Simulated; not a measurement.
# F6Cs2MnK, PBE: a self-consistent calculation at fixed positions

Program: an electronic-structure code (development build), plane waves with its own PAW datasets. The cell is strained, with displaced atoms. It was generated, and needn't be a real material.

## Input

Lengths are in Å, energies in eV and positions fractional. Keys for the starting density, mixing and convergence are left out.

```yaml
crystal:
  lattice:
    - [0.170131, 6.167089, 0.028881]
    - [6.13138, 0.170131, -0.062383]
    - [3.196484, 3.14744, -4.44284]
  atoms:
    - { symbol: F, position: [0.20372, 0.226813, 0.563391] }
    - { symbol: F, position: [0.802892, 0.785508, 0.420094] }
    - { symbol: F, position: [0.257037, 0.242146, 0.940869] }
    - { symbol: F, position: [0.218877, 0.794799, 0.998677] }
    - { symbol: F, position: [0.851762, 0.804083, 0.950147] }
    - { symbol: F, position: [0.75597, 0.133622, 0.023957] }
    - { symbol: Cs, position: [0.228366, 0.717521, 0.558886] }
    - { symbol: Cs, position: [0.733484, 0.266757, 0.501734] }
    - { symbol: Mn, position: [0.975066, 0.956781, 0.046983] }
    - { symbol: K, position: [0.529348, 0.491731, 0.979829] }
kpoints:
  mp_grid: { grid: [4, 4, 4], shift: [0.0, 0.0, 0.0] }
magnetization:
  spin_polarized: false
scf:
  occupations: { method: fermi_dirac }
  lower_state_search: "off"
hamiltonian:
  pseudopotentials: { kind: paw }
  xc: pbe
basis:
  ecutwfc: 420
```

## Result

- Free energy: -21634.5206 eV per cell, -2163.4521 eV per atom (its zero depends on the PAW datasets)
- Energy extrapolated to zero smearing: -21634.3343 eV per cell
- Valence electrons: 84
- k-points at the start of the run: 36
- Spin: not polarised

Electrons near each atom are the smooth valence density's integral over a sphere (radii in Å: F 0.96, Cs 1.40, Mn 1.40, K 1.40). The spheres may overlap, only waves up to 11 Å⁻¹ are summed, and the values aren't ionic charges.

| Atom | Electrons |
|---|---|
| F 1 | 6.69 |
| F 2 | 6.84 |
| F 3 | 6.71 |
| F 4 | 6.79 |
| F 5 | 6.80 |
| F 6 | 6.82 |
| Cs 7 | 6.74 |
| Cs 8 | 6.72 |
| Mn 9 | 17.33 |
| K 10 | 7.91 |

Long-wave Fourier components of the smooth valence density, as its integral over the cell times exp(-iG·r), in electrons:

| h k l | d, Å | Re | Im |
|---|---|---|---|
| 0 1 1 | 5.086 | 17.2 | 0.00 |
| 1 0 0 | 5.080 | 15.0 | 1.83 |
| 1 0 1 | 5.032 | 16.0 | -1.35 |
| 0 1 0 | 4.987 | 14.5 | 3.73 |
| 1 1 1 | 4.468 | 21.8 | 6.11 |
| 0 0 1 | 4.425 | 21.3 | 2.02 |
| 1 -1 0 | 4.227 | 23.0 | -4.31 |
| 1 1 2 | 3.156 | 13.0 | -3.02 |
| 1 1 0 | 3.132 | 12.3 | 13.1 |
| 1 -1 -1 | 3.090 | 11.9 | -3.07 |
| 2 0 1 | 3.080 | 13.6 | 1.49 |
| 0 2 1 | 3.062 | 16.0 | -0.12 |
| 1 -1 1 | 3.024 | 12.4 | -2.67 |
| 1 2 2 | 2.684 | 6.90 | 2.53 |

This state isn't known to be the ground state.
